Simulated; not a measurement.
# Sb2C2O10, a composed functional: a self-consistent calculation at fixed positions

Program: an electronic-structure code (development build), plane waves with its own PAW datasets. The cell is a known structure type with other elements put in, at an estimated volume. It was generated, and needn't be a real material.

## Input

Lengths are in Å, energies in eV and positions fractional. Keys for the starting density, mixing and convergence are left out.

```yaml
crystal:
  lattice:
    - [3.289859, 3.891538, 0.0]
    - [3.289859, -3.891538, 0.0]
    - [2.981956, 0.0, -6.141083]
  atoms:
    - { symbol: Sb, position: [0.0, 0.0, 0.0] }
    - { symbol: Sb, position: [0.0, 0.0, 0.5] }
    - { symbol: C, position: [0.3348, 0.6652, 0.75] }
    - { symbol: C, position: [0.6652, 0.3348, 0.25] }
    - { symbol: O, position: [0.8635, 0.3133, 0.3746] }
    - { symbol: O, position: [0.6867, 0.1365, 0.1254] }
    - { symbol: O, position: [0.1365, 0.6867, 0.6254] }
    - { symbol: O, position: [0.3133, 0.8635, 0.8746] }
    - { symbol: O, position: [0.6288, 0.7408, 0.5988] }
    - { symbol: O, position: [0.2592, 0.3712, 0.9012] }
    - { symbol: O, position: [0.3712, 0.2592, 0.4012] }
    - { symbol: O, position: [0.7408, 0.6288, 0.0988] }
    - { symbol: O, position: [0.9105, 0.0895, 0.75] }
    - { symbol: O, position: [0.0895, 0.9105, 0.25] }
kpoints:
  mp_grid: { grid: [4, 4, 3], shift: [0.0, 0.0, 0.5] }
magnetization:
  spin_polarized: false
scf:
  occupations: { method: fermi_dirac, width: 0.0458 }
  lower_state_search: "off"
hamiltonian:
  pseudopotentials: { kind: paw }
  xc:
    exchange: { pbe: { weight: 1.0, kappa: 0.644, mu: 0.1114 } }
    correlation: pbesol
total_charge: -1
basis:
  ecutwfc: 420
```

## Result

- Free energy: -18857.8323 eV per cell, -1346.9880 eV per atom (its zero depends on the PAW datasets)
- Energy extrapolated to zero smearing: -18857.8086 eV per cell
- Valence electrons: 99
- k-points at the start of the run: 17
- Spin: not polarised

Electrons near each atom are the smooth valence density's integral over a sphere (radii in Å: Sb 1.40, C 1.06, O 0.95). The spheres may overlap, only waves up to 11 Å⁻¹ are summed, and the values aren't ionic charges.

| Atom | Electrons |
|---|---|
| Sb 1 | 14.71 |
| Sb 2 | 14.71 |
| C 3 | 4.61 |
| C 4 | 4.61 |
| O 5 | 5.80 |
| O 6 | 5.80 |
| O 7 | 5.80 |
| O 8 | 5.80 |
| O 9 | 5.81 |
| O 10 | 5.81 |
| O 11 | 5.81 |
| O 12 | 5.81 |
| O 13 | 5.91 |
| O 14 | 5.91 |

Long-wave Fourier components of the smooth valence density, as its integral over the cell times exp(-iG·r), in electrons:

| h k l | d, Å | Re | Im |
|---|---|---|---|
| 0 1 0 | 4.711 | 23.8 | 0.00 |
| 1 0 0 | 4.711 | 23.8 | 0.00 |
| 0 1 1 | 4.587 | -10.9 | 0.00 |
| 1 0 1 | 4.587 | 10.9 | 0.00 |
| 1 -1 0 | 3.892 | 18.8 | 0.00 |
| 1 -1 1 | 3.287 | -15.0 | 0.00 |
| 1 -1 -1 | 3.287 | 15.0 | 0.00 |
| 0 1 -1 | 3.234 | 13.0 | 0.00 |
| 1 0 -1 | 3.234 | -13.0 | 0.00 |
| 0 1 2 | 3.115 | 26.0 | 0.00 |
| 1 0 2 | 3.115 | 26.0 | 0.00 |
| 0 0 2 | 3.071 | 10.3 | 0.00 |
| 1 1 0 | 2.959 | 25.7 | 0.00 |
| 1 1 2 | 2.839 | 4.15 | 0.00 |

This state isn't known to be the ground state.
